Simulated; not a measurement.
# SiPd3Nd, r2SCAN with spin-orbit coupling: a self-consistent calculation at fixed positions

Program: an electronic-structure code (development build), plane waves with its own PAW datasets. The cell is a known structure type with other elements put in, at an estimated volume. It was generated, and needn't be a real material.

## Input

Lengths are in Å, energies in eV and positions fractional. Keys for the starting density, mixing and convergence are left out.

```yaml
crystal:
  lattice:
    - [4.394375, 0.0, 0.0]
    - [0.0, 4.394375, 0.0]
    - [0.0, 0.0, 4.394375]
  atoms:
    - { symbol: Si, position: [0.5, 0.5, 0.5] }
    - { symbol: Pd, position: [0.0, 0.5, 0.5], spin: 1, spin_axis: [0.0, 0.0, 1.0] }
    - { symbol: Pd, position: [0.5, 0.0, 0.5], spin: -1, spin_axis: [0.0, 0.0, 1.0] }
    - { symbol: Pd, position: [0.5, 0.5, 0.0], spin: 1, spin_axis: [0.0, 0.0, 1.0] }
    - { symbol: Nd, position: [0.0, 0.0, 0.0], spin: -3, spin_axis: [0.0, 0.0, 1.0] }
kpoints:
  mp_grid: { grid: [4, 4, 4], shift: [0.0, 0.0, 0.0] }
magnetization:
  noncollinear: true
  spin_orbit: true
scf:
  occupations: { method: fermi_dirac }
hamiltonian:
  pseudopotentials: { kind: paw_fr }
  xc: r2scan
basis:
  ecutwfc: 500
```

## Result

- Free energy: -28906.0011 eV per cell, -5781.2002 eV per atom (its zero depends on the PAW datasets)
- Energy extrapolated to zero smearing: -28905.9450 eV per cell
- Valence electrons: 72
- k-points at the start of the run: 27
- Spin: spinor wavefunctions
- Total spin moment of the cell: about (0.0, 0.0, -3.2) μB

Electrons near each atom are the smooth valence density's integral over a sphere (radii in Å: Si 1.40, Pd 1.40, Nd 1.40). The spheres may overlap, only waves up to 11 Å⁻¹ are summed, and the values aren't ionic charges. The spin moments are the program's own, under a smooth weight round each atom that overlaps its neighbours', so an atom can show some of a neighbour's spin and they needn't add up to the total.

| Atom | Electrons | Spin moment (x, y, z), μB |
|---|---|---|
| Si 1 | 5.10 | 0.00, 0.00, 0.00 |
| Pd 2 | 17.69 | 0.00, 0.00, 0.00 |
| Pd 3 | 17.68 | 0.00, 0.00, 0.01 |
| Pd 4 | 17.69 | 0.00, 0.00, 0.00 |
| Nd 5 | 11.45 | 0.00, 0.00, -2.98 |

Long-wave Fourier components of the smooth valence density, as its integral over the cell times exp(-iG·r), in electrons:

| h k l | d, Å | Re | Im |
|---|---|---|---|
| 0 0 1 | 4.394 | -7.41 | 0.00 |
| 0 1 0 | 4.394 | -7.42 | 0.00 |
| 1 0 0 | 4.394 | -7.42 | 0.00 |
| 0 1 1 | 3.107 | -4.01 | 0.00 |
| 0 1 -1 | 3.107 | -4.01 | 0.00 |
| 1 0 1 | 3.107 | -4.02 | 0.00 |
| 1 0 -1 | 3.107 | -4.02 | 0.00 |
| 1 1 0 | 3.107 | -4.02 | 0.00 |
| 1 -1 0 | 3.107 | -4.02 | 0.00 |
| 1 1 1 | 2.537 | 34.6 | 0.00 |
| 1 1 -1 | 2.537 | 34.6 | 0.00 |
| 1 -1 1 | 2.537 | 34.6 | 0.00 |
| 1 -1 -1 | 2.537 | 34.6 | 0.00 |
| 0 0 2 | 2.197 | 29.5 | 0.00 |

A later search on this cell and these settings reached a lower state, so the state above isn't the ground state. An open f shell has many self-consistent states, and a run often ends in a higher one.
